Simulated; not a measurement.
# C6Sc2Al6, r2SCAN: a self-consistent calculation at fixed positions

Program: an electronic-structure code (development build), plane waves with its own PAW datasets. The cell is strained, with displaced atoms. It was generated, and needn't be a real material.

## Input

Lengths are in Å, energies in eV and positions fractional. Keys for the starting density, mixing and convergence are left out.

```yaml
crystal:
  lattice:
    - [3.373899, -0.041116, 0.003396]
    - [-1.722557, 2.902278, 0.012307]
    - [0.016979, 0.08086, 16.914153]
  atoms:
    - { symbol: C, position: [0.345135, 0.738162, 0.257017] }
    - { symbol: C, position: [0.613469, 0.293112, 0.751861] }
    - { symbol: C, position: [0.321165, 0.771581, 0.582486] }
    - { symbol: C, position: [0.660291, 0.411789, 0.085137] }
    - { symbol: C, position: [0.330962, 0.703314, 0.918014] }
    - { symbol: C, position: [0.721429, 0.389717, 0.425055] }
    - { symbol: Sc, position: [0.031946, 0.038687, 0.010798] }
    - { symbol: Sc, position: [0.975076, 0.930084, 0.514186] }
    - { symbol: Al, position: [0.412394, 0.663857, 0.134201] }
    - { symbol: Al, position: [0.646039, 0.375871, 0.631737] }
    - { symbol: Al, position: [0.310189, 0.60296, 0.365108] }
    - { symbol: Al, position: [0.680421, 0.468779, 0.866583] }
    - { symbol: Al, position: [0.335453, 0.713407, 0.746566] }
    - { symbol: Al, position: [0.70112, 0.255589, 0.233137] }
kpoints:
  mp_grid: { grid: [6, 6, 1], shift: [0.0, 0.5, 0.5] }
magnetization:
  spin_polarized: false
scf:
  occupations: { method: methfessel_paxton, width: 0.0683 }
  lower_state_search: "off"
hamiltonian:
  pseudopotentials: { kind: paw }
  xc: r2scan
basis:
  ecutwfc: 500
```

## Result

- Free energy: -9031.7560 eV per cell, -645.1254 eV per atom (its zero depends on the PAW datasets)
- Energy extrapolated to zero smearing: -9031.7557 eV per cell
- Valence electrons: 64
- k-points at the start of the run: 18
- Spin: not polarised

Electrons near each atom are the smooth valence density's integral over a sphere (radii in Å: C 1.06, Sc 1.40, Al 1.40). The spheres may overlap, only waves up to 11 Å⁻¹ are summed, and the values aren't ionic charges.

| Atom | Electrons |
|---|---|
| C 1 | 4.30 |
| C 2 | 4.23 |
| C 3 | 4.05 |
| C 4 | 4.03 |
| C 5 | 3.81 |
| C 6 | 3.77 |
| Sc 7 | 9.83 |
| Sc 8 | 10.19 |
| Al 9 | 3.20 |
| Al 10 | 2.89 |
| Al 11 | 2.71 |
| Al 12 | 2.74 |
| Al 13 | 3.18 |
| Al 14 | 3.47 |

Long-wave Fourier components of the smooth valence density, as its integral over the cell times exp(-iG·r), in electrons:

| h k l | d, Å | Re | Im |
|---|---|---|---|
| 0 0 1 | 16.913 | -0.01 | 0.30 |
| 0 0 2 | 8.457 | 14.5 | -3.51 |
| 0 0 3 | 5.638 | -0.69 | 0.62 |
| 0 0 4 | 4.228 | 13.4 | -4.63 |
| 0 0 5 | 3.383 | -0.42 | 0.64 |
| 1 -1 0 | 2.943 | 3.04 | -4.20 |
| 1 -1 -1 | 2.901 | 0.80 | 2.88 |
| 1 -1 1 | 2.898 | 3.49 | 2.28 |
| 0 1 0 | 2.881 | 5.08 | 3.44 |
| 1 0 0 | 2.880 | 3.52 | -0.46 |
| 0 1 1 | 2.845 | 0.24 | -2.75 |
| 1 0 1 | 2.843 | -0.81 | -2.75 |
| 1 0 -1 | 2.836 | -1.18 | -1.56 |
| 0 1 -1 | 2.836 | -1.54 | -4.97 |

This state isn't known to be the ground state.
